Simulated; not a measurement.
# I2S2Cl2, PBEsol: a self-consistent calculation at fixed positions

Program: an electronic-structure code (development build), plane waves with its own PAW datasets. The cell is a known structure type with other elements put in, then strained and with its atoms displaced. It was generated, and needn't be a real material.

## Input

Lengths are in Å, energies in eV and positions fractional. Keys for the starting density, mixing and convergence are left out.

```yaml
crystal:
  lattice:
    - [4.370007, 0.084952, 0.005613]
    - [0.073625, 3.610017, -0.050722]
    - [0.011157, -0.11633, 8.563148]
  atoms:
    - { symbol: I, position: [0.998036, 0.499589, 0.122934] }
    - { symbol: I, position: [0.490454, 0.003862, 0.879616] }
    - { symbol: S, position: [0.994733, 0.011975, 0.966425] }
    - { symbol: S, position: [0.508294, 0.508712, 0.027889] }
    - { symbol: Cl, position: [0.00608, 0.995038, 0.344647] }
    - { symbol: Cl, position: [0.505402, 0.496299, 0.655744] }
kpoints:
  mp_grid: { grid: [4, 5, 2], shift: [0.0, 0.0, 0.0] }
magnetization:
  spin_polarized: false
scf:
  occupations: { method: gaussian, width: 0.1817 }
  lower_state_search: "off"
hamiltonian:
  pseudopotentials: { kind: paw }
  xc: pbesol
basis:
  ecutwfc: 420
```

## Result

- Free energy: -18744.2049 eV per cell, -3124.0342 eV per atom (its zero depends on the PAW datasets)
- Energy extrapolated to zero smearing: -18744.1804 eV per cell
- Valence electrons: 60
- k-points at the start of the run: 22
- Spin: not polarised

Electrons near each atom are the smooth valence density's integral over a sphere (radii in Å: I 1.40, S 1.32, Cl 1.28). The spheres may overlap, only waves up to 11 Å⁻¹ are summed, and the values aren't ionic charges.

| Atom | Electrons |
|---|---|
| I 1 | 15.69 |
| I 2 | 15.77 |
| S 3 | 6.27 |
| S 4 | 6.31 |
| Cl 5 | 6.20 |
| Cl 6 | 6.21 |

Long-wave Fourier components of the smooth valence density, as its integral over the cell times exp(-iG·r), in electrons:

| h k l | d, Å | Re | Im |
|---|---|---|---|
| 0 0 1 | 8.561 | 25.8 | 0.02 |
| 1 0 0 | 4.367 | 0.02 | -0.29 |
| 0 0 2 | 4.280 | 4.80 | 0.24 |
| 1 0 1 | 3.896 | 0.19 | -23.0 |
| 1 0 -1 | 3.885 | -0.47 | 22.7 |
| 0 1 0 | 3.607 | -0.04 | -0.37 |
| 0 1 -1 | 3.357 | -0.35 | -9.75 |
| 0 1 1 | 3.291 | 0.49 | 9.01 |
| 1 0 2 | 3.062 | 0.61 | -11.5 |
| 1 0 -2 | 3.052 | -1.37 | 11.8 |
| 0 0 3 | 2.853 | -2.12 | 0.51 |
| 1 1 0 | 2.837 | -7.93 | -0.91 |
| 0 1 -2 | 2.797 | 0.09 | -26.4 |
| 1 -1 0 | 2.728 | -8.01 | -0.98 |

This state isn't known to be the ground state.
